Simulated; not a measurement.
# Rh3Pb3, RPBE: a self-consistent calculation at fixed positions

Program: an electronic-structure code (development build), plane waves with its own PAW datasets. The cell matches entry 1537877 of the Crystallography Open Database, at 1.046 times its volume per atom.

## Input

Lengths are in Å, energies in eV and positions fractional. Keys for the starting density, mixing and convergence are left out.

```yaml
crystal:
  lattice:
    - [5.76461553, 0.0, 0.0]
    - [-2.88230776, 4.99230121, 0.0]
    - [0.0, 0.0, 4.4955473]
  atoms:
    - { symbol: Rh, position: [0.5, 0.0, 0.0] }
    - { symbol: Rh, position: [0.5, 0.5, 0.0] }
    - { symbol: Rh, position: [0.0, 0.5, 0.0] }
    - { symbol: Pb, position: [0.3333, 0.6667, 0.5] }
    - { symbol: Pb, position: [0.6666, 0.3333, 0.5] }
    - { symbol: Pb, position: [0.0, 0.0, 0.0] }
kpoints:
  mp_grid: { grid: [4, 4, 4], shift: [0.0, 0.0, 0.5] }
magnetization:
  spin_polarized: false
scf:
  occupations: { method: fermi_dirac }
hamiltonian:
  pseudopotentials: { kind: paw }
  xc: rpbe
basis:
  ecutwfc: 420
```

## Result

- Free energy: -54996.4645 eV per cell, -9166.0774 eV per atom (its zero depends on the PAW datasets)
- Energy extrapolated to zero smearing: -54996.4122 eV per cell
- Valence electrons: 93
- k-points at the start of the run: 14
- Spin: not polarised

Electrons near each atom are the smooth valence density's integral over a sphere (radii in Å: Rh 1.40, Pb 1.40). The spheres may overlap, only waves up to 11 Å⁻¹ are summed, and the values aren't ionic charges.

| Atom | Electrons |
|---|---|
| Rh 1 | 16.27 |
| Rh 2 | 16.27 |
| Rh 3 | 16.27 |
| Pb 4 | 12.14 |
| Pb 5 | 12.14 |
| Pb 6 | 12.00 |

Long-wave Fourier components of the smooth valence density, as its integral over the cell times exp(-iG·r), in electrons:

| h k l | d, Å | Re | Im |
|---|---|---|---|
| 1 0 0 | 4.992 | -14.4 | 0.00 |
| 1 -1 0 | 4.992 | -14.4 | 0.00 |
| 0 1 0 | 4.992 | -14.4 | 0.00 |
| 0 0 1 | 4.495 | 31.0 | 0.00 |
| 1 0 1 | 3.341 | 4.97 | 0.00 |
| 1 0 -1 | 3.341 | 4.97 | 0.00 |
| 1 -1 1 | 3.341 | 4.97 | 0.00 |
| 1 -1 -1 | 3.341 | 4.97 | 0.00 |
| 0 1 1 | 3.341 | 4.97 | 0.00 |
| 0 1 -1 | 3.341 | 4.97 | 0.00 |
| 2 -1 0 | 2.882 | 10.9 | 0.01 |
| 1 1 0 | 2.882 | 10.9 | 0.00 |
| 1 -2 0 | 2.882 | 10.9 | 0.00 |
| 2 0 0 | 2.496 | 26.8 | 0.00 |

This state isn't known to be the ground state.
